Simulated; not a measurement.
# Cu4S2O10, PBE +U: a self-consistent calculation at fixed positions

Program: an electronic-structure code (development build), plane waves with its own PAW datasets. The cell matches entry 9009694 of the Crystallography Open Database, at 1.046 times its volume per atom.

## Input

Lengths are in Å, energies in eV and positions fractional. Keys for the starting density, mixing and convergence are left out.

```yaml
crystal:
  lattice:
    - [4.75579498, 3.20724317, 0.0]
    - [4.75579498, -3.20724317, 0.0]
    - [4.14816984, 0.0, -6.55162783]
  atoms:
    - { symbol: Cu, position: [0.5, 0.0, 0.0], spin: 1.0 }
    - { symbol: Cu, position: [0.0, 0.5, 0.0], spin: 1.0 }
    - { symbol: Cu, position: [0.0721, 0.0721, 0.7818], spin: -1.0 }
    - { symbol: Cu, position: [0.9279, 0.9279, 0.2182], spin: -1.0 }
    - { symbol: S, position: [0.6024, 0.6024, 0.6843] }
    - { symbol: S, position: [0.3976, 0.3976, 0.3157] }
    - { symbol: O, position: [0.7038, 0.7038, 0.7768] }
    - { symbol: O, position: [0.2962, 0.2962, 0.2232] }
    - { symbol: O, position: [0.2947, 0.2947, 0.5407] }
    - { symbol: O, position: [0.7053, 0.7053, 0.4593] }
    - { symbol: O, position: [0.1514, 0.1514, 0.9783] }
    - { symbol: O, position: [0.8486, 0.8486, 0.0217] }
    - { symbol: O, position: [0.6822, 0.301, 0.7502] }
    - { symbol: O, position: [0.699, 0.3178, 0.2498] }
    - { symbol: O, position: [0.3178, 0.699, 0.2498] }
    - { symbol: O, position: [0.301, 0.6822, 0.7502] }
kpoints:
  mp_grid: { grid: [4, 4, 3], shift: [0.5, 0.5, 0.5] }
magnetization:
  spin_polarized: true
scf:
  occupations: { method: fermi_dirac }
hamiltonian:
  pseudopotentials: { kind: paw }
  xc: pbe
  hubbard:
    projectors: all-electron-ortho-atomic
    sites: [{ species: Cu, l: d, u_eff: 3.06 }]
basis:
  ecutwfc: 420
```

## Result

- Free energy: -33966.7557 eV per cell, -2122.9222 eV per atom (its zero depends on the PAW datasets)
- Energy extrapolated to zero smearing: -33966.7520 eV per cell
- Valence electrons: 148
- k-points at the start of the run: 16
- Spin: collinear
- Total spin moment of the cell: about 0.0 μB

Electrons near each atom are the smooth valence density's integral over a sphere (radii in Å: Cu 1.40, S 1.32, O 0.95). The spheres may overlap, only waves up to 11 Å⁻¹ are summed, and the values aren't ionic charges. The spin moments are the program's own, from other spheres that don't overlap.

| Atom | Electrons | Spin moment, μB |
|---|---|---|
| Cu 1 | 18.72 | 0.61 |
| Cu 2 | 18.72 | 0.61 |
| Cu 3 | 18.71 | -0.60 |
| Cu 4 | 18.71 | -0.60 |
| S 5 | 9.81 | 0.00 |
| S 6 | 9.81 | 0.00 |
| O 7 | 5.90 | 0.01 |
| O 8 | 5.90 | 0.01 |
| O 9 | 5.96 | -0.01 |
| O 10 | 5.96 | -0.01 |
| O 11 | 5.68 | -0.05 |
| O 12 | 5.68 | -0.05 |
| O 13 | 5.90 | 0.01 |
| O 14 | 5.90 | 0.01 |
| O 15 | 5.90 | 0.01 |
| O 16 | 5.90 | 0.01 |

Long-wave Fourier components of the smooth valence density, as its integral over the cell times exp(-iG·r), in electrons:

| h k l | d, Å | Re | Im |
|---|---|---|---|
| 0 0 1 | 6.552 | 40.7 | 0.00 |
| 0 1 0 | 5.013 | 16.1 | 0.00 |
| 1 0 0 | 5.013 | 16.1 | 0.00 |
| 0 1 1 | 4.836 | 21.1 | 0.00 |
| 1 0 1 | 4.836 | 21.1 | 0.00 |
| 1 1 1 | 4.736 | 9.68 | 0.00 |
| 1 1 0 | 4.018 | -10.6 | 0.00 |
| 1 1 2 | 3.680 | -59.7 | 0.00 |
| 0 1 -1 | 3.463 | 10.3 | 0.00 |
| 1 0 -1 | 3.463 | 10.3 | 0.00 |
| 0 1 2 | 3.291 | -7.53 | 0.00 |
| 1 0 2 | 3.291 | -7.53 | 0.00 |
| 0 0 2 | 3.276 | -11.4 | 0.00 |
| 1 -1 0 | 3.207 | 19.1 | 0.00 |

This state isn't known to be the ground state.
